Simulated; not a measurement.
# Fe2O6La2, r2SCAN: a self-consistent calculation at fixed positions

Program: an electronic-structure code (development build), plane waves with its own PAW datasets. The cell matches entry 1542144 of the Crystallography Open Database, at 1.012 times its volume per atom.

## Input

Lengths are in Å, energies in eV and positions fractional. Keys for the starting density, mixing and convergence are left out.

```yaml
crystal:
  lattice:
    - [3.90550771, 0.0, 0.0]
    - [0.0, 7.81101543, 0.0]
    - [0.0, 0.0, 3.90550771]
  atoms:
    - { symbol: Fe, position: [0.5, 0.25, 0.5], spin: 4.0 }
    - { symbol: Fe, position: [0.5, 0.75, 0.5], spin: -4.0 }
    - { symbol: O, position: [0.5, 0.25, 0.0], spin: 0.0 }
    - { symbol: O, position: [0.5, 0.75, 0.0], spin: 0.0 }
    - { symbol: O, position: [0.0, 0.25, 0.5], spin: 0.0 }
    - { symbol: O, position: [0.0, 0.75, 0.5], spin: 0.0 }
    - { symbol: O, position: [0.5, 0.0, 0.5], spin: 0.0 }
    - { symbol: O, position: [0.5, 0.5, 0.5], spin: 0.0 }
    - { symbol: La, position: [0.0, 0.0, 0.0], spin: 0.0 }
    - { symbol: La, position: [0.0, 0.5, 0.0], spin: 0.0 }
kpoints:
  mp_grid: { grid: [5, 3, 5], shift: [0.0, 0.0, 0.0] }
magnetization:
  spin_polarized: true
scf:
  occupations: { method: fermi_dirac }
hamiltonian:
  pseudopotentials: { kind: paw }
  xc: r2scan
basis:
  ecutwfc: 500
```

## Result

- Free energy: -24923.8620 eV per cell, -2492.3862 eV per atom (its zero depends on the PAW datasets)
- Energy extrapolated to zero smearing: -24923.8375 eV per cell
- Valence electrons: 90
- k-points at the start of the run: 12
- Spin: collinear
- Total spin moment of the cell: about 0.0 μB

Electrons near each atom are the smooth valence density's integral over a sphere (radii in Å: Fe 1.40, O 0.95, La 1.40). The spheres may overlap, only waves up to 11 Å⁻¹ are summed, and the values aren't ionic charges. The spin moments are the program's own, from other spheres that don't overlap.

| Atom | Electrons | Spin moment, μB |
|---|---|---|
| Fe 1 | 16.43 | 3.67 |
| Fe 2 | 16.43 | -3.67 |
| O 3 | 5.76 | 0.16 |
| O 4 | 5.76 | -0.16 |
| O 5 | 5.76 | 0.16 |
| O 6 | 5.76 | -0.16 |
| O 7 | 5.76 | 0.00 |
| O 8 | 5.76 | 0.00 |
| La 9 | 8.05 | 0.00 |
| La 10 | 8.05 | 0.00 |

Long-wave Fourier components of the smooth valence density, as the integral over the cell of the density times exp(-iG·r), in electrons:

| h k l | d, Å | Re | Im |
|---|---|---|---|
| 0 2 0 | 3.905 | -24.2 | 0.00 |
| 0 0 1 | 3.905 | -24.3 | 0.00 |
| 1 0 0 | 3.905 | -24.3 | 0.00 |
| 0 2 1 | 2.762 | 19.6 | 0.00 |
| 0 2 -1 | 2.762 | 19.6 | 0.00 |
| 1 2 0 | 2.762 | 19.6 | 0.00 |
| 1 -2 0 | 2.762 | 19.6 | 0.00 |
| 1 0 1 | 2.762 | 19.6 | 0.00 |
| 1 0 -1 | 2.762 | 19.6 | 0.00 |
| 1 2 1 | 2.255 | 7.03 | 0.00 |
| 1 2 -1 | 2.255 | 7.03 | 0.00 |
| 1 -2 1 | 2.255 | 7.03 | 0.00 |
| 1 -2 -1 | 2.255 | 7.03 | 0.00 |
| 0 4 0 | 1.953 | 36.5 | 0.00 |

This state isn't known to be the ground state.
